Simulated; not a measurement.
# Cu2Ce2Sn2, PBE +U: a self-consistent calculation at fixed positions

Program: an electronic-structure code (development build), plane waves with its own PAW datasets. The cell matches entry 1528232 of the Crystallography Open Database, at 1.002 times its volume per atom.

## Input

Lengths are in Å, energies in eV and positions fractional. Keys for the starting density, mixing and convergence are left out.

```yaml
crystal:
  lattice:
    - [4.5868622, 0.0, 0.0]
    - [-2.2934311, 3.97233476, 0.0]
    - [0.0, 0.0, 7.87162801]
  atoms:
    - { symbol: Cu, position: [0.3333, 0.6667, 0.25], spin: 1.0 }
    - { symbol: Cu, position: [0.6666, 0.3333, 0.75], spin: 1.0 }
    - { symbol: Ce, position: [0.0, 0.0, 0.0], spin: 1.0 }
    - { symbol: Ce, position: [0.0, 0.0, 0.5], spin: 1.0 }
    - { symbol: Sn, position: [0.3333, 0.6667, 0.75] }
    - { symbol: Sn, position: [0.6666, 0.3333, 0.25] }
kpoints:
  mp_grid: { grid: [5, 5, 3], shift: [0.0, 0.0, 0.5] }
magnetization:
  spin_polarized: true
scf:
  occupations: { method: fermi_dirac }
hamiltonian:
  pseudopotentials: { kind: paw }
  xc: pbe
  hubbard:
    projectors: all-electron-ortho-atomic
    sites:
      - { species: Ce, l: f, u: 7.14, j: 0.48 }
      - { species: Cu, l: d, u: 4.74, j: 0.56 }
basis:
  ecutwfc: 420
```

## Result

- Free energy: -38450.9107 eV per cell, -6408.4851 eV per atom (its zero depends on the PAW datasets)
- Energy extrapolated to zero smearing: -38450.8793 eV per cell
- Valence electrons: 90
- k-points at the start of the run: 18
- Spin: collinear
- Total spin moment of the cell: about 2.1 μB

Electrons near each atom are the smooth valence density's integral over a sphere (radii in Å: Cu 1.40, Ce 1.40, Sn 1.40). The spheres may overlap, only waves up to 11 Å⁻¹ are summed, and the values aren't ionic charges. The spin moments are the program's own, from other spheres that don't overlap.

| Atom | Electrons | Spin moment, μB |
|---|---|---|
| Cu 1 | 18.51 | 0.00 |
| Cu 2 | 18.51 | 0.00 |
| Ce 3 | 9.25 | 1.03 |
| Ce 4 | 9.25 | 1.03 |
| Sn 5 | 12.50 | -0.01 |
| Sn 6 | 12.50 | -0.01 |

Long-wave Fourier components of the smooth valence density, as its integral over the cell times exp(-iG·r), in electrons:

| h k l | d, Å | Re | Im |
|---|---|---|---|
| 1 0 0 | 3.972 | -13.0 | -0.01 |
| 1 -1 0 | 3.972 | -13.0 | -0.01 |
| 0 1 0 | 3.972 | -13.0 | 0.00 |
| 0 0 2 | 3.936 | -39.1 | 0.00 |
| 1 0 1 | 3.546 | -10.9 | 0.00 |
| 1 0 -1 | 3.546 | 10.9 | 0.00 |
| 1 -1 1 | 3.546 | 10.9 | 0.00 |
| 1 -1 -1 | 3.546 | -10.9 | 0.00 |
| 0 1 1 | 3.546 | 10.9 | 0.00 |
| 0 1 -1 | 3.546 | -10.9 | 0.00 |
| 1 0 2 | 2.796 | 29.7 | 0.01 |
| 1 0 -2 | 2.796 | 29.7 | 0.01 |
| 1 -1 2 | 2.796 | 29.7 | 0.01 |
| 1 -1 -2 | 2.796 | 29.7 | 0.01 |

This state isn't known to be the ground state. An open f shell has many self-consistent states, and a run often ends in a higher one.
